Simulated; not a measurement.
# Si2Ca2Mn2Ba2H2Cl2, PBE: a self-consistent calculation at fixed positions

Program: an electronic-structure code (development build), plane waves with its own PAW datasets. The cell is a stack of two films. It was generated, and needn't be a real material.

## Input

Lengths are in Å, energies in eV and positions fractional. Keys for the starting density, mixing and convergence are left out.

```yaml
crystal:
  lattice:
    - [7.064007, -0.00854, -0.060342]
    - [-0.005106, 4.306782, -0.001204]
    - [-0.081936, -0.002733, 9.6421]
  atoms:
    - { symbol: Si, position: [0.925068, 0.885434, 0.081455] }
    - { symbol: Si, position: [0.489928, 0.453339, 0.327489] }
    - { symbol: Ca, position: [0.391717, 0.903586, 0.087183] }
    - { symbol: Ca, position: [0.0892, 0.393776, 0.309901] }
    - { symbol: Mn, position: [0.230808, 0.919821, 0.312788] }
    - { symbol: Mn, position: [0.193288, 0.331737, 0.116719] }
    - { symbol: Ba, position: [0.579763, 0.901672, 0.590518] }
    - { symbol: Ba, position: [0.147385, 0.400019, 0.810328] }
    - { symbol: H, position: [0.409073, 0.984181, 0.86035] }
    - { symbol: H, position: [0.383634, 0.434422, 0.600598] }
    - { symbol: Cl, position: [0.035561, 0.976108, 0.608904] }
    - { symbol: Cl, position: [0.724865, 0.454533, 0.807425] }
kpoints:
  mp_grid: { grid: [3, 4, 2], shift: [0.5, 0.5, 0.0] }
magnetization:
  spin_polarized: false
scf:
  occupations: { method: fermi_dirac }
  lower_state_search: "off"
hamiltonian:
  pseudopotentials: { kind: paw }
  xc: pbe
basis:
  ecutwfc: 420
```

## Result

- Free energy: -26790.8534 eV per cell, -2232.5711 eV per atom (its zero depends on the PAW datasets)
- Energy extrapolated to zero smearing: -26790.6166 eV per cell
- Valence electrons: 94
- k-points at the start of the run: 12
- Spin: not polarised

Electrons near each atom are the smooth valence density's integral over a sphere (radii in Å: Si 1.40, Ca 1.40, Mn 1.40, Ba 1.40, H 0.66, Cl 1.28). The spheres may overlap, only waves up to 11 Å⁻¹ are summed, and the values aren't ionic charges.

| Atom | Electrons |
|---|---|
| Si 1 | 2.80 |
| Si 2 | 2.96 |
| Ca 3 | 8.78 |
| Ca 4 | 9.38 |
| Mn 5 | 14.55 |
| Mn 6 | 14.93 |
| Ba 7 | 7.36 |
| Ba 8 | 7.42 |
| H 9 | 0.63 |
| H 10 | 0.62 |
| Cl 11 | 6.24 |
| Cl 12 | 6.22 |

Long-wave Fourier components of the smooth valence density, as its integral over the cell times exp(-iG·r), in electrons:

| h k l | d, Å | Re | Im |
|---|---|---|---|
| 0 0 1 | 9.641 | 4.10 | -16.7 |
| 1 0 0 | 7.063 | 8.06 | -34.8 |
| 1 0 -1 | 5.745 | 28.2 | -3.29 |
| 1 0 1 | 5.652 | -26.8 | -11.8 |
| 0 0 2 | 4.821 | -15.1 | -8.42 |
| 0 1 0 | 4.307 | 4.69 | -5.59 |
| 1 0 -2 | 4.014 | -5.65 | 5.30 |
| 1 0 2 | 3.950 | -10.7 | 12.1 |
| 0 1 -1 | 3.933 | -7.25 | -2.64 |
| 0 1 1 | 3.931 | -9.84 | -13.6 |
| 1 -1 0 | 3.681 | -0.71 | 5.71 |
| 1 1 0 | 3.673 | -14.1 | -15.8 |
| 2 0 0 | 3.532 | -11.9 | -17.9 |
| 1 -1 -1 | 3.449 | 0.25 | 2.07 |

This state isn't known to be the ground state.
